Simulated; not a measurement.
# Ta2Te6Mg2, r2SCAN: a self-consistent calculation at fixed positions

Program: an electronic-structure code (development build), plane waves with its own PAW datasets. The cell is a known structure type with other elements put in, then strained and with its atoms displaced. It was generated, and needn't be a real material.

## Input

Lengths are in Å, energies in eV and positions fractional. Keys for the starting density, mixing and convergence are left out.

```yaml
crystal:
  lattice:
    - [7.731594, 0.062744, 0.030099]
    - [0.030707, 3.651858, 0.077468]
    - [-3.375996, 0.173474, 9.761049]
  atoms:
    - { symbol: Ta, position: [0.340585, 0.324693, 0.303686] }
    - { symbol: Ta, position: [0.676732, 0.848211, 0.701527] }
    - { symbol: Te, position: [0.938452, 0.350508, 0.197695] }
    - { symbol: Te, position: [0.058639, 0.87857, 0.816481] }
    - { symbol: Te, position: [0.479751, 0.858116, 0.143601] }
    - { symbol: Te, position: [0.503194, 0.40205, 0.855] }
    - { symbol: Te, position: [0.715368, 0.386464, 0.483462] }
    - { symbol: Te, position: [0.278873, 0.848947, 0.513089] }
    - { symbol: Mg, position: [0.114507, 0.873619, 0.080234] }
    - { symbol: Mg, position: [0.874183, 0.387041, 0.89929] }
kpoints:
  mp_grid: { grid: [3, 5, 2], shift: [0.5, 0.5, 0.5] }
magnetization:
  spin_polarized: false
scf:
  occupations: { method: fermi_dirac }
  lower_state_search: "off"
hamiltonian:
  pseudopotentials: { kind: paw }
  xc: r2scan
basis:
  ecutwfc: 500
```

## Result

- Free energy: -65711.8956 eV per cell, -6571.1896 eV per atom (its zero depends on the PAW datasets)
- Energy extrapolated to zero smearing: -65711.7804 eV per cell
- Valence electrons: 142
- k-points at the start of the run: 15
- Spin: not polarised

Electrons near each atom are the smooth valence density's integral over a sphere (radii in Å: Ta 1.40, Te 1.40, Mg 1.40). The spheres may overlap, only waves up to 11 Å⁻¹ are summed, and the values aren't ionic charges.

| Atom | Electrons |
|---|---|
| Ta 1 | 10.92 |
| Ta 2 | 10.97 |
| Te 3 | 14.16 |
| Te 4 | 14.31 |
| Te 5 | 14.15 |
| Te 6 | 14.09 |
| Te 7 | 14.10 |
| Te 8 | 14.08 |
| Mg 9 | 9.26 |
| Mg 10 | 9.37 |

Long-wave Fourier components of the smooth valence density, as its integral over the cell times exp(-iG·r), in electrons:

| h k l | d, Å | Re | Im |
|---|---|---|---|
| 0 0 1 | 9.768 | 7.91 | 0.44 |
| 1 0 0 | 7.314 | -5.37 | -0.29 |
| 1 0 -1 | 7.052 | 27.0 | -2.08 |
| 1 0 1 | 5.114 | -1.46 | -0.06 |
| 0 0 2 | 4.884 | -8.24 | 3.58 |
| 1 0 -2 | 4.851 | -2.95 | -3.42 |
| 2 0 -1 | 3.860 | 22.7 | 2.26 |
| 2 0 0 | 3.657 | 10.2 | 2.84 |
| 0 1 0 | 3.649 | -1.98 | 2.53 |
| 1 0 2 | 3.564 | -4.39 | -1.38 |
| 2 0 -2 | 3.526 | -21.9 | -5.32 |
| 0 1 1 | 3.466 | -10.1 | 4.58 |
| 1 0 -3 | 3.413 | -1.11 | -2.52 |
| 0 1 -1 | 3.373 | 12.8 | -2.38 |

This state isn't known to be the ground state.
